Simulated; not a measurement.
# SrF5Cr, PBE: a self-consistent calculation at fixed positions

Program: an electronic-structure code (development build), plane waves with its own PAW datasets. The cell is a crystal's, with a point defect. It was generated, and needn't be a real material.

## Input

Lengths are in Å, energies in eV and positions fractional. Keys for the starting density, mixing and convergence are left out.

```yaml
crystal:
  lattice:
    - [3.695451, 2.107329, 2.41311]
    - [-3.619301, 2.076136, 2.322772]
    - [0.011062, -4.068285, 2.264617]
  atoms:
    - { symbol: Sr, position: [0.492005, 0.487073, 0.536927] }
    - { symbol: F, position: [0.253903, 0.890551, 0.286706] }
    - { symbol: F, position: [0.272925, 0.249414, 0.859769] }
    - { symbol: F, position: [0.751231, 0.09797, 0.781842] }
    - { symbol: F, position: [0.094362, 0.722823, 0.731428] }
    - { symbol: F, position: [0.715701, 0.783611, 0.112728] }
    - { symbol: Cr, position: [0.016525, 0.980613, 0.009932] }
kpoints:
  mp_grid: { grid: [4, 4, 4], shift: [0.0, 0.5, 0.0] }
magnetization:
  spin_polarized: false
scf:
  occupations: { method: fermi_dirac }
  lower_state_search: "off"
hamiltonian:
  pseudopotentials: { kind: paw }
  xc: pbe
basis:
  ecutwfc: 420
```

## Result

- Free energy: -10968.4030 eV per cell, -1566.9147 eV per atom (its zero depends on the PAW datasets)
- Energy extrapolated to zero smearing: -10968.2222 eV per cell
- Valence electrons: 59
- k-points at the start of the run: 32
- Spin: not polarised

Electrons near each atom are the smooth valence density's integral over a sphere (radii in Å: Sr 1.40, F 0.96, Cr 1.40). The spheres may overlap, only waves up to 11 Å⁻¹ are summed, and the values aren't ionic charges.

| Atom | Electrons |
|---|---|
| Sr 1 | 7.94 |
| F 2 | 6.75 |
| F 3 | 6.74 |
| F 4 | 6.76 |
| F 5 | 6.75 |
| F 6 | 6.74 |
| Cr 7 | 15.34 |

Long-wave Fourier components of the smooth valence density, as its integral over the cell times exp(-iG·r), in electrons:

| h k l | d, Å | Re | Im |
|---|---|---|---|
| 1 0 0 | 4.777 | 7.44 | -5.30 |
| 0 1 0 | 4.658 | 15.0 | 7.41 |
| 0 0 1 | 4.548 | 12.8 | 8.10 |
| 1 -1 0 | 3.656 | 15.6 | -4.88 |
| 1 0 -1 | 3.592 | 13.5 | -0.61 |
| 0 1 -1 | 3.567 | 6.49 | 3.45 |
| 1 1 0 | 3.086 | 11.9 | 6.84 |
| 1 0 1 | 3.060 | 12.0 | 5.89 |
| 0 1 1 | 3.011 | 23.7 | -3.08 |
| 1 -1 1 | 2.864 | 9.66 | -0.36 |
| 1 1 -1 | 2.853 | 10.8 | -0.56 |
| 1 -1 -1 | 2.836 | 14.6 | 3.51 |
| 2 0 0 | 2.389 | -5.45 | -5.99 |
| 1 1 1 | 2.332 | -14.3 | 2.75 |

This state isn't known to be the ground state.
